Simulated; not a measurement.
# CrF6Cs2Na, PBEsol +U: a self-consistent calculation at fixed positions

Program: an electronic-structure code (development build), plane waves with its own PAW datasets. The cell is a known structure type with other elements put in, at an estimated volume. It was generated, and needn't be a real material. It carries a charge of +1 e.

## Input

Lengths are in Å, energies in eV and positions fractional. Keys for the starting density, mixing and convergence are left out.

```yaml
crystal:
  lattice:
    - [0.0, 4.28061103, 4.28061103]
    - [4.28061103, 0.0, 4.28061103]
    - [4.28061103, 4.28061103, 0.0]
  atoms:
    - { symbol: Cr, position: [0.0, 0.0, 0.0] }
    - { symbol: F, position: [0.7716, 0.2284, 0.2284] }
    - { symbol: F, position: [0.2284, 0.7716, 0.2284] }
    - { symbol: F, position: [0.2284, 0.7716, 0.7716] }
    - { symbol: F, position: [0.7716, 0.2284, 0.7716] }
    - { symbol: F, position: [0.2284, 0.2284, 0.7716] }
    - { symbol: F, position: [0.7716, 0.7716, 0.2284] }
    - { symbol: Cs, position: [0.25, 0.25, 0.25] }
    - { symbol: Cs, position: [0.75, 0.75, 0.75] }
    - { symbol: Na, position: [0.5, 0.5, 0.5] }
kpoints:
  mp_grid: { grid: [4, 4, 4], shift: [0.0, 0.0, 0.0] }
magnetization:
  spin_polarized: false
scf:
  occupations: { method: fermi_dirac }
hamiltonian:
  pseudopotentials: { kind: paw }
  xc: pbesol
  hubbard:
    projectors: all-electron-ortho-atomic
    sites: [{ species: Cr, l: d, u_eff: 2.18 }]
total_charge: 1
basis:
  ecutwfc: 420
```

## Result

- Free energy: -20812.5291 eV per cell, -2081.2529 eV per atom (its zero depends on the PAW datasets)
- Energy extrapolated to zero smearing: -20812.3411 eV per cell
- Valence electrons: 82
- k-points at the start of the run: 8
- Spin: not polarised

Electrons near each atom are the smooth valence density's integral over a sphere (radii in Å: Cr 1.40, F 0.96, Cs 1.40, Na 1.40). The spheres may overlap, only waves up to 11 Å⁻¹ are summed, and the values aren't ionic charges.

| Atom | Electrons |
|---|---|
| Cr 1 | 13.79 |
| F 2 | 6.64 |
| F 3 | 6.64 |
| F 4 | 6.64 |
| F 5 | 6.64 |
| F 6 | 6.64 |
| F 7 | 6.64 |
| Cs 8 | 6.69 |
| Cs 9 | 6.69 |
| Na 10 | 8.33 |

Eigenvalues of the Hubbard occupation matrices (for one spin):

- Cr 1 3d: 0.29 0.29 0.48 0.48 0.48

Long-wave Fourier components of the smooth valence density, as the integral over the cell of the density times exp(-iG·r), in electrons:

| h k l | d, Å | Re | Im |
|---|---|---|---|
| 0 0 1 | 4.943 | 8.95 | 0.00 |
| 0 1 0 | 4.943 | 8.95 | 0.00 |
| 1 0 0 | 4.943 | 8.95 | 0.00 |
| 1 1 1 | 4.943 | 8.95 | 0.00 |
| 0 1 1 | 4.281 | 21.1 | 0.00 |
| 1 0 1 | 4.281 | 21.1 | 0.00 |
| 1 1 0 | 4.281 | 21.1 | 0.00 |
| 0 1 -1 | 3.027 | 11.7 | 0.00 |
| 1 0 -1 | 3.027 | 11.7 | 0.00 |
| 1 1 2 | 3.027 | 11.7 | 0.00 |
| 1 2 1 | 3.027 | 11.7 | 0.00 |
| 1 -1 0 | 3.027 | 11.7 | 0.00 |
| 2 1 1 | 3.027 | 11.7 | 0.00 |
| 0 1 2 | 2.581 | 0.70 | 0.00 |

This state isn't known to be the ground state. Spin polarisation was switched off, and a magnetic state may lie much lower.
